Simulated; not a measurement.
# F6CrCo, a composed functional: a self-consistent calculation at fixed positions

Program: an electronic-structure code (development build), plane waves with its own PAW datasets. The cell is a known structure type with other elements put in, at an estimated volume. It was generated, and needn't be a real material.

## Input

Lengths are in Å, energies in eV and positions fractional. Keys for the starting density, mixing and convergence are left out.

```yaml
crystal:
  lattice:
    - [2.81259529, 1.40860371, 3.9926809]
    - [-2.11765165, 4.27910907, 0.0]
    - [-2.33406749, 1.40860371, 3.9926809]
  atoms:
    - { symbol: F, position: [0.748, 0.247, 0.123] }
    - { symbol: F, position: [0.252, 0.753, 0.877] }
    - { symbol: F, position: [0.737, 0.61, 0.529] }
    - { symbol: F, position: [0.263, 0.39, 0.471] }
    - { symbol: Cr, position: [0.5, 0.5, 0.0] }
    - { symbol: Co, position: [0.0, 0.0, 0.0] }
    - { symbol: F, position: [0.25, 0.133, 0.114] }
    - { symbol: F, position: [0.75, 0.867, 0.886] }
kpoints:
  mp_grid: { grid: [4, 5, 5], shift: [0.0, 0.5, 0.0] }
magnetization:
  spin_polarized: false
scf:
  occupations: { method: fermi_dirac }
  lower_state_search: "off"
hamiltonian:
  pseudopotentials: { kind: paw }
  xc:
    exchange: { pbe: { weight: 1.0, kappa: 0.839, mu: 0.145 } }
    correlation: pbe
basis:
  ecutwfc: 420
```

## Result

- Free energy: -13256.6492 eV per cell, -1657.0812 eV per atom (its zero depends on the PAW datasets)
- Energy extrapolated to zero smearing: -13256.5000 eV per cell
- Valence electrons: 73
- k-points at the start of the run: 51
- Spin: not polarised

Electrons near each atom are the smooth valence density's integral over a sphere (radii in Å: F 0.96, Cr 1.40, Co 1.39). The spheres may overlap, only waves up to 11 Å⁻¹ are summed, and the values aren't ionic charges.

| Atom | Electrons |
|---|---|
| F 1 | 6.75 |
| F 2 | 6.75 |
| F 3 | 6.72 |
| F 4 | 6.72 |
| Cr 5 | 15.22 |
| Co 6 | 17.83 |
| F 7 | 6.75 |
| F 8 | 6.75 |

Long-wave Fourier components of the smooth valence density, as its integral over the cell times exp(-iG·r), in electrons:

| h k l | d, Å | Re | Im |
|---|---|---|---|
| 1 0 0 | 4.330 | 2.07 | 0.00 |
| 0 1 0 | 4.035 | 2.25 | 0.00 |
| 1 0 1 | 3.993 | 2.42 | 0.00 |
| 0 1 1 | 3.938 | 2.98 | 0.00 |
| 0 0 1 | 3.623 | 29.3 | 0.00 |
| 1 1 1 | 3.474 | 28.4 | 0.00 |
| 1 -1 0 | 3.472 | 28.2 | 0.00 |
| 1 1 0 | 2.612 | 16.8 | 0.00 |
| 1 -1 -1 | 2.558 | 14.3 | 0.00 |
| 2 0 1 | 2.532 | 14.7 | 0.00 |
| 1 -1 1 | 2.459 | 8.13 | 0.00 |
| 1 1 2 | 2.415 | 4.37 | 0.00 |
| 0 2 1 | 2.386 | 4.92 | 0.00 |
| 1 0 -1 | 2.257 | 5.00 | 0.00 |

This state isn't known to be the ground state.
